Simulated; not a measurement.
# SmO, PBE +U with spin-orbit coupling: a self-consistent calculation at fixed positions

Program: an electronic-structure code (development build), plane waves with its own PAW datasets. The cell is a known structure type with other elements put in, at an estimated volume. It was generated, and needn't be a real material.

## Input

Lengths are in Å, energies in eV and positions fractional. Keys for the starting density, mixing and convergence are left out.

```yaml
crystal:
  lattice:
    - [0.0, 2.60278376, 2.60278376]
    - [2.60278376, 0.0, 2.60278376]
    - [2.60278376, 2.60278376, 0.0]
  atoms:
    - { symbol: Sm, position: [0.0, 0.0, 0.0] }
    - { symbol: O, position: [0.5, 0.5, 0.5] }
kpoints:
  mp_grid: { grid: [6, 6, 6], shift: [0.0, 0.0, 0.0] }
magnetization:
  noncollinear: true
  spin_orbit: true
scf:
  occupations: { method: fermi_dirac, width: 0.018 }
hamiltonian:
  pseudopotentials: { kind: paw_fr }
  xc: pbe
  hubbard:
    projectors: all-electron-ortho-atomic
    sites: [{ species: Sm, l: f, u_eff: 5.33 }]
basis:
  ecutwfc: 420
```

## Result

- Free energy: -8818.6334 eV per cell, -4409.3167 eV per atom (its zero depends on the PAW datasets)
- Energy extrapolated to zero smearing: -8818.6330 eV per cell
- Valence electrons: 22
- k-points at the start of the run: 16
- Spin: spinor wavefunctions, with every site's spin moment under 0.01 μB

Electrons near each atom are the smooth valence density's integral over a sphere (radii in Å: Sm 1.40, O 0.95). The spheres may overlap, only waves up to 11 Å⁻¹ are summed, and the values aren't ionic charges.

| Atom | Electrons |
|---|---|
| Sm 1 | 13.82 |
| O 2 | 5.59 |

Eigenvalues of the Hubbard occupation matrices (spin and orbital together):

- Sm 1 4f: 0.00 0.00 0.00 0.00 0.00 0.00 0.01 0.01 0.96 0.96 0.96 0.96 0.96 0.96

Long-wave Fourier components of the smooth valence density, as its integral over the cell times exp(-iG·r), in electrons:

| h k l | d, Å | Re | Im |
|---|---|---|---|
| 0 0 1 | 3.005 | 4.31 | 0.00 |
| 0 1 0 | 3.005 | 4.31 | 0.00 |
| 1 0 0 | 3.005 | 4.31 | 0.00 |
| 1 1 1 | 3.005 | 4.31 | 0.00 |
| 0 1 1 | 2.603 | 11.7 | 0.00 |
| 1 0 1 | 2.603 | 11.7 | 0.00 |
| 1 1 0 | 2.603 | 11.7 | 0.00 |
| 0 1 -1 | 1.840 | 7.06 | 0.00 |
| 1 0 -1 | 1.840 | 7.06 | 0.00 |
| 1 1 2 | 1.840 | 7.06 | 0.00 |
| 1 2 1 | 1.840 | 7.06 | 0.00 |
| 1 -1 0 | 1.840 | 7.06 | 0.00 |
| 2 1 1 | 1.840 | 7.06 | 0.00 |
| 0 1 2 | 1.569 | 1.17 | 0.00 |

A later search on this cell and these settings reached a lower state, so the state above isn't the ground state. An open f shell has many self-consistent states, and a run often ends in a higher one.
